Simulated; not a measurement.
# Ba3Os3O9, BLYP: a self-consistent calculation at fixed positions

Program: an electronic-structure code (development build), plane waves with its own PAW datasets. The cell is a known structure type with other elements put in, at an estimated volume. It was generated, and needn't be a real material.

## Input

Lengths are in Å, energies in eV and positions fractional. Keys for the starting density, mixing and convergence are left out.

```yaml
crystal:
  lattice:
    - [2.900588, 5.023964, 0.0]
    - [-2.900588, 5.023964, 0.0]
    - [0.0, -3.349309, 7.264322]
  atoms:
    - { symbol: Ba, position: [0.0, 0.0, 0.0] }
    - { symbol: Os, position: [0.5, 0.5, 0.5] }
    - { symbol: Ba, position: [0.218, 0.218, 0.654] }
    - { symbol: Ba, position: [0.782, 0.782, 0.346] }
    - { symbol: O, position: [0.5, 0.5, 0.0] }
    - { symbol: O, position: [0.0, 0.5, 0.0] }
    - { symbol: O, position: [0.5, 0.0, 0.0] }
    - { symbol: Os, position: [0.367, 0.367, 0.101] }
    - { symbol: Os, position: [0.633, 0.633, 0.899] }
    - { symbol: O, position: [0.7335, 0.1995, 0.6665] }
    - { symbol: O, position: [0.7335, 0.7335, 0.6665] }
    - { symbol: O, position: [0.1995, 0.7335, 0.6665] }
    - { symbol: O, position: [0.2665, 0.8005, 0.3335] }
    - { symbol: O, position: [0.8005, 0.2665, 0.3335] }
    - { symbol: O, position: [0.2665, 0.2665, 0.3335] }
kpoints:
  mp_grid: { grid: [4, 4, 3], shift: [0.5, 0.5, 0.0] }
magnetization:
  spin_polarized: false
scf:
  occupations: { method: gaussian, width: 0.0173 }
  lower_state_search: "off"
hamiltonian:
  pseudopotentials: { kind: paw }
  xc: blyp
basis:
  ecutwfc: 420
```

## Result

- Free energy: -57256.0385 eV per cell, -3817.0692 eV per atom (its zero depends on the PAW datasets)
- Energy extrapolated to zero smearing: -57256.0372 eV per cell
- Valence electrons: 132
- k-points at the start of the run: 16
- Spin: not polarised

Electrons near each atom are the smooth valence density's integral over a sphere (radii in Å: Ba 1.40, Os 1.40, O 0.95). The spheres may overlap, only waves up to 11 Å⁻¹ are summed, and the values aren't ionic charges.

| Atom | Electrons |
|---|---|
| Ba 1 | 7.40 |
| Os 2 | 14.70 |
| Ba 3 | 7.40 |
| Ba 4 | 7.40 |
| O 5 | 5.93 |
| O 6 | 5.93 |
| O 7 | 5.93 |
| Os 8 | 15.63 |
| Os 9 | 15.63 |
| O 10 | 5.56 |
| O 11 | 5.56 |
| O 12 | 5.56 |
| O 13 | 5.56 |
| O 14 | 5.56 |
| O 15 | 5.56 |

Long-wave Fourier components of the smooth valence density, as the integral over the cell of the density times exp(-iG·r), in electrons:

| h k l | d, Å | Re | Im |
|---|---|---|---|
| 0 0 1 | 7.264 | 7.17 | 0.00 |
| 0 1 0 | 4.896 | -24.6 | 0.00 |
| 1 1 -1 | 4.896 | -24.6 | 0.00 |
| 1 0 0 | 4.896 | -24.6 | 0.00 |
| 0 1 -1 | 4.562 | 8.44 | 0.00 |
| 1 0 -1 | 4.562 | 8.44 | 0.00 |
| 1 1 0 | 4.562 | 8.43 | 0.00 |
| 0 1 1 | 3.693 | -13.4 | 0.00 |
| 1 1 -2 | 3.693 | -13.4 | 0.00 |
| 1 0 1 | 3.693 | -13.4 | 0.00 |
| 0 0 2 | 3.632 | 17.7 | 0.00 |
| 0 1 -2 | 3.292 | -2.82 | 0.00 |
| 1 0 -2 | 3.292 | -2.82 | 0.00 |
| 1 1 1 | 3.292 | -2.82 | 0.00 |

This state isn't known to be the ground state.
